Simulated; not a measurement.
# NdSn3, PBEsol: a self-consistent calculation at fixed positions

Program: an electronic-structure code (development build), plane waves with its own PAW datasets. The cell is disordered. It was generated, and needn't be a real material.

## Input

Lengths are in Å, energies in eV and positions fractional. Keys for the starting density, mixing and convergence are left out.

```yaml
crystal:
  lattice:
    - [4.78186, -0.837458, -0.860401]
    - [-0.767044, 4.866748, -0.4183]
    - [-0.836184, 0.496003, 5.302274]
  atoms:
    - { symbol: Nd, position: [0.909915, 0.612614, 0.480433] }
    - { symbol: Sn, position: [0.427778, 0.891714, 0.085303] }
    - { symbol: Sn, position: [0.484402, 0.41533, 0.841951] }
    - { symbol: Sn, position: [0.032149, 0.207524, 0.092555] }
kpoints:
  mp_grid: { grid: [4, 4, 4], shift: [0.0, 0.5, 0.0] }
magnetization:
  spin_polarized: false
scf:
  occupations: { method: fermi_dirac }
  lower_state_search: "off"
hamiltonian:
  pseudopotentials: { kind: paw }
  xc: pbesol
basis:
  ecutwfc: 420
```

## Result

- Free energy: -25084.1097 eV per cell, -6271.0274 eV per atom (its zero depends on the PAW datasets)
- Energy extrapolated to zero smearing: -25083.7731 eV per cell
- Valence electrons: 56
- k-points at the start of the run: 32
- Spin: not polarised

Electrons near each atom are the smooth valence density's integral over a sphere (radii in Å: Nd 1.40, Sn 1.40). The spheres may overlap, only waves up to 11 Å⁻¹ are summed, and the values aren't ionic charges.

| Atom | Electrons |
|---|---|
| Nd 1 | 11.51 |
| Sn 2 | 12.38 |
| Sn 3 | 12.37 |
| Sn 4 | 12.29 |

Long-wave Fourier components of the smooth valence density, as the integral over the cell of the density times exp(-iG·r), in electrons:

| h k l | d, Å | Re | Im |
|---|---|---|---|
| 0 0 1 | 5.058 | 15.0 | -3.76 |
| 0 1 0 | 4.698 | -5.57 | -2.77 |
| 1 0 0 | 4.411 | -1.78 | -2.76 |
| 1 0 -1 | 4.096 | -10.5 | -0.60 |
| 1 -1 0 | 3.871 | 1.27 | -1.23 |
| 0 1 -1 | 3.586 | 7.20 | 0.95 |
| 1 -1 -1 | 3.501 | -5.33 | 4.25 |
| 0 1 1 | 3.314 | 11.8 | -19.9 |
| 1 0 1 | 2.870 | -10.5 | -15.7 |
| 1 1 0 | 2.809 | -2.59 | -9.28 |
| 1 1 -1 | 2.792 | 18.3 | -18.0 |
| 1 -1 1 | 2.773 | 8.55 | 18.7 |
| 1 0 -2 | 2.617 | 11.1 | 7.13 |
| 0 0 2 | 2.529 | 8.11 | -4.83 |

This state isn't known to be the ground state. Spin polarisation was switched off, and a magnetic state may lie much lower.
